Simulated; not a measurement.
# Sb4S8, a composed functional: a self-consistent calculation at fixed positions

Program: an electronic-structure code (development build), plane waves with its own PAW datasets. The cell is a known structure type with other elements put in, at an estimated volume. It was generated, and needn't be a real material.

## Input

Lengths are in Å, energies in eV and positions fractional. Keys for the starting density, mixing and convergence are left out.

```yaml
crystal:
  lattice:
    - [0.0, 5.634041, 0.0]
    - [7.025659, -2.817021, 0.0]
    - [1.580805, 0.0, -6.068804]
  atoms:
    - { symbol: Sb, position: [0.5, 0.5, 0.0] }
    - { symbol: Sb, position: [0.0, 0.5, 0.5] }
    - { symbol: Sb, position: [0.2851, 0.0, 0.75] }
    - { symbol: Sb, position: [0.7149, 0.0, 0.25] }
    - { symbol: S, position: [0.2435, 0.3836, 0.3254] }
    - { symbol: S, position: [0.8599, 0.6164, 0.1746] }
    - { symbol: S, position: [0.7565, 0.6164, 0.6746] }
    - { symbol: S, position: [0.1401, 0.3836, 0.8254] }
    - { symbol: S, position: [0.5061, 0.1878, 0.0351] }
    - { symbol: S, position: [0.3183, 0.8122, 0.4649] }
    - { symbol: S, position: [0.4939, 0.8122, 0.9649] }
    - { symbol: S, position: [0.6817, 0.1878, 0.5351] }
kpoints:
  mp_grid: { grid: [4, 3, 3], shift: [0.5, 0.5, 0.0] }
magnetization:
  spin_polarized: false
scf:
  occupations: { method: fermi_dirac }
  lower_state_search: "off"
hamiltonian:
  pseudopotentials: { kind: paw }
  xc: { exchange: rpbe, correlation: pbe }
basis:
  ecutwfc: 420
```

## Result

- Free energy: -33210.0574 eV per cell, -2767.5048 eV per atom (its zero depends on the PAW datasets)
- Energy extrapolated to zero smearing: -33210.0546 eV per cell
- Valence electrons: 108
- k-points at the start of the run: 18
- Spin: not polarised

Electrons near each atom are the smooth valence density's integral over a sphere (radii in Å: Sb 1.40, S 1.32). The spheres may overlap, only waves up to 11 Å⁻¹ are summed, and the values aren't ionic charges.

| Atom | Electrons |
|---|---|
| Sb 1 | 13.81 |
| Sb 2 | 13.81 |
| Sb 3 | 13.14 |
| Sb 4 | 13.14 |
| S 5 | 5.62 |
| S 6 | 5.62 |
| S 7 | 5.62 |
| S 8 | 5.62 |
| S 9 | 5.63 |
| S 10 | 5.63 |
| S 11 | 5.63 |
| S 12 | 5.63 |

Long-wave Fourier components of the smooth valence density, as its integral over the cell times exp(-iG·r), in electrons:

| h k l | d, Å | Re | Im |
|---|---|---|---|
| 0 1 0 | 6.799 | -7.48 | 0.00 |
| 1 0 0 | 5.205 | -11.9 | 0.00 |
| 1 -1 0 | 5.205 | -11.9 | 0.00 |
| 1 0 1 | 4.154 | -5.81 | 0.00 |
| 1 -1 -1 | 4.154 | 5.81 | 0.00 |
| 1 0 -1 | 3.775 | -39.7 | 0.00 |
| 1 -1 1 | 3.775 | 39.7 | 0.00 |
| 1 1 0 | 3.532 | -13.3 | 0.00 |
| 1 -2 0 | 3.532 | -13.3 | 0.00 |
| 0 2 0 | 3.399 | 31.0 | 0.00 |
| 1 -2 -1 | 3.352 | -33.9 | 0.00 |
| 1 1 1 | 3.352 | 33.9 | 0.00 |
| 0 1 2 | 3.074 | -25.6 | 0.00 |
| 0 0 2 | 3.034 | 3.26 | 0.00 |

This state isn't known to be the ground state.
